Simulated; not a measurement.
# Mn6Be6Zr, a composed functional: a self-consistent calculation at fixed positions

Program: an electronic-structure code (development build), plane waves with its own PAW datasets. The cell is a known structure type with other elements put in, at an estimated volume. It was generated, and needn't be a real material.

## Input

Lengths are in Å, energies in eV and positions fractional. Keys for the starting density, mixing and convergence are left out.

```yaml
crystal:
  lattice:
    - [2.297286, 3.979014, 0.0]
    - [-2.297286, 3.979014, 0.0]
    - [0.0, 0.0, 7.241233]
  atoms:
    - { symbol: Mn, position: [0.5, 0.5, 0.252] }
    - { symbol: Mn, position: [0.5, 0.0, 0.252] }
    - { symbol: Mn, position: [0.0, 0.5, 0.252] }
    - { symbol: Mn, position: [0.0, 0.5, 0.748] }
    - { symbol: Mn, position: [0.5, 0.0, 0.748] }
    - { symbol: Mn, position: [0.5, 0.5, 0.748] }
    - { symbol: Be, position: [0.3333, 0.3334, 0.5] }
    - { symbol: Be, position: [0.6666, 0.6667, 0.5] }
    - { symbol: Zr, position: [0.0, 0.0, 0.5] }
    - { symbol: Be, position: [0.0, 0.0, 0.163] }
    - { symbol: Be, position: [0.0, 0.0, 0.837] }
    - { symbol: Be, position: [0.3333, 0.3334, 0.0] }
    - { symbol: Be, position: [0.6666, 0.6667, 0.0] }
kpoints:
  mp_grid: { grid: [5, 5, 3], shift: [0.0, 0.0, 0.5] }
magnetization:
  spin_polarized: false
scf:
  occupations: { method: fermi_dirac }
  lower_state_search: "off"
hamiltonian:
  pseudopotentials: { kind: paw }
  xc:
    exchange: { pbe: { weight: 1.0, kappa: 1.065, mu: 0.1369 } }
    correlation: pbe
basis:
  ecutwfc: 420
```

## Result

- Free energy: -27896.6094 eV per cell, -2145.8930 eV per atom (its zero depends on the PAW datasets)
- Energy extrapolated to zero smearing: -27896.4485 eV per cell
- Valence electrons: 114
- k-points at the start of the run: 18
- Spin: not polarised

Electrons near each atom are the smooth valence density's integral over a sphere (radii in Å: Mn 1.40, Be 1.31, Zr 1.40). The spheres may overlap, only waves up to 11 Å⁻¹ are summed, and the values aren't ionic charges.

| Atom | Electrons |
|---|---|
| Mn 1 | 15.48 |
| Mn 2 | 15.48 |
| Mn 3 | 15.48 |
| Mn 4 | 15.48 |
| Mn 5 | 15.48 |
| Mn 6 | 15.48 |
| Be 7 | 2.77 |
| Be 8 | 2.77 |
| Zr 9 | 10.33 |
| Be 10 | 2.21 |
| Be 11 | 2.21 |
| Be 12 | 2.42 |
| Be 13 | 2.42 |

Long-wave Fourier components of the smooth valence density, as its integral over the cell times exp(-iG·r), in electrons:

| h k l | d, Å | Re | Im |
|---|---|---|---|
| 0 0 1 | 7.241 | -9.87 | 0.00 |
| 1 0 0 | 3.979 | -16.4 | 0.00 |
| 0 1 0 | 3.979 | -16.4 | 0.00 |
| 1 1 0 | 3.979 | -16.4 | 0.00 |
| 0 0 2 | 3.621 | -59.5 | 0.00 |
| 1 0 1 | 3.487 | -5.87 | 0.00 |
| 1 0 -1 | 3.487 | -5.87 | 0.00 |
| 0 1 1 | 3.487 | -5.87 | 0.00 |
| 0 1 -1 | 3.487 | -5.87 | 0.00 |
| 1 1 1 | 3.487 | -5.87 | 0.00 |
| 1 1 -1 | 3.487 | -5.87 | 0.00 |
| 0 1 2 | 2.678 | 23.0 | 0.00 |
| 0 1 -2 | 2.678 | 23.0 | 0.00 |
| 1 0 2 | 2.678 | 23.0 | 0.00 |

This state isn't known to be the ground state.
